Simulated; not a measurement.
# CeB, r2SCAN0: a self-consistent calculation at fixed positions

Program: an electronic-structure code (development build), plane waves with its own PAW datasets. The cell is a known structure type with other elements put in, at an estimated volume. It was generated, and needn't be a real material.

## Input

Lengths are in Å, energies in eV and positions fractional. Keys for the starting density, mixing and convergence are left out.

```yaml
crystal:
  lattice:
    - [0.0, 2.617016, 2.617016]
    - [2.617016, 0.0, 2.617016]
    - [2.617016, 2.617016, 0.0]
  atoms:
    - { symbol: Ce, position: [0.5, 0.5, 0.5], spin: 1.0 }
    - { symbol: B, position: [0.0, 0.0, 0.0], spin: 0.0 }
kpoints:
  mp_grid: { grid: [6, 6, 6], shift: [0, 0, 0] }
magnetization:
  spin_polarized: true
scf:
  occupations: { method: fermi_dirac }
hamiltonian:
  pseudopotentials: { kind: paw }
  xc: r2scan0
basis:
  ecutwfc: 500
```

## Result

- Free energy: -6743.8556 eV per cell, -3371.9278 eV per atom (its zero depends on the PAW datasets)
- Energy extrapolated to zero smearing: -6743.8455 eV per cell
- Valence electrons: 15
- k-points at the start of the run: 16
- Spin: collinear
- Total spin moment of the cell: about -0.1 μB

Electrons near each atom are the smooth valence density's integral over a sphere (radii in Å: Ce 1.40, B 1.15). The spheres may overlap, only waves up to 11 Å⁻¹ are summed, and the values aren't ionic charges. The spin moments are the program's own, from other spheres that don't overlap.

| Atom | Electrons | Spin moment, μB |
|---|---|---|
| Ce 1 | 9.38 | -0.01 |
| B 2 | 2.71 | -0.03 |

Long-wave Fourier components of the smooth valence density, as its integral over the cell times exp(-iG·r), in electrons:

| h k l | d, Å | Re | Im |
|---|---|---|---|
| 0 0 1 | 3.022 | -3.01 | 0.00 |
| 0 1 0 | 3.022 | -3.01 | 0.00 |
| 1 0 0 | 3.022 | -3.01 | 0.00 |
| 1 1 1 | 3.022 | -3.01 | 0.00 |
| 0 1 1 | 2.617 | 4.40 | 0.00 |
| 1 0 1 | 2.617 | 4.40 | 0.00 |
| 1 1 0 | 2.617 | 4.40 | 0.00 |
| 1 2 1 | 1.851 | 1.06 | 0.00 |
| 2 1 1 | 1.851 | 1.06 | 0.00 |
| 0 1 -1 | 1.851 | 1.06 | 0.00 |
| 1 0 -1 | 1.851 | 1.06 | 0.00 |
| 1 1 2 | 1.851 | 1.06 | 0.00 |
| 1 -1 0 | 1.851 | 1.06 | 0.00 |
| 1 1 -1 | 1.578 | 0.13 | 0.00 |

This state isn't known to be the ground state. A hybrid can settle in a wrong state on a partly filled d or f shell, so these values are doubtful.
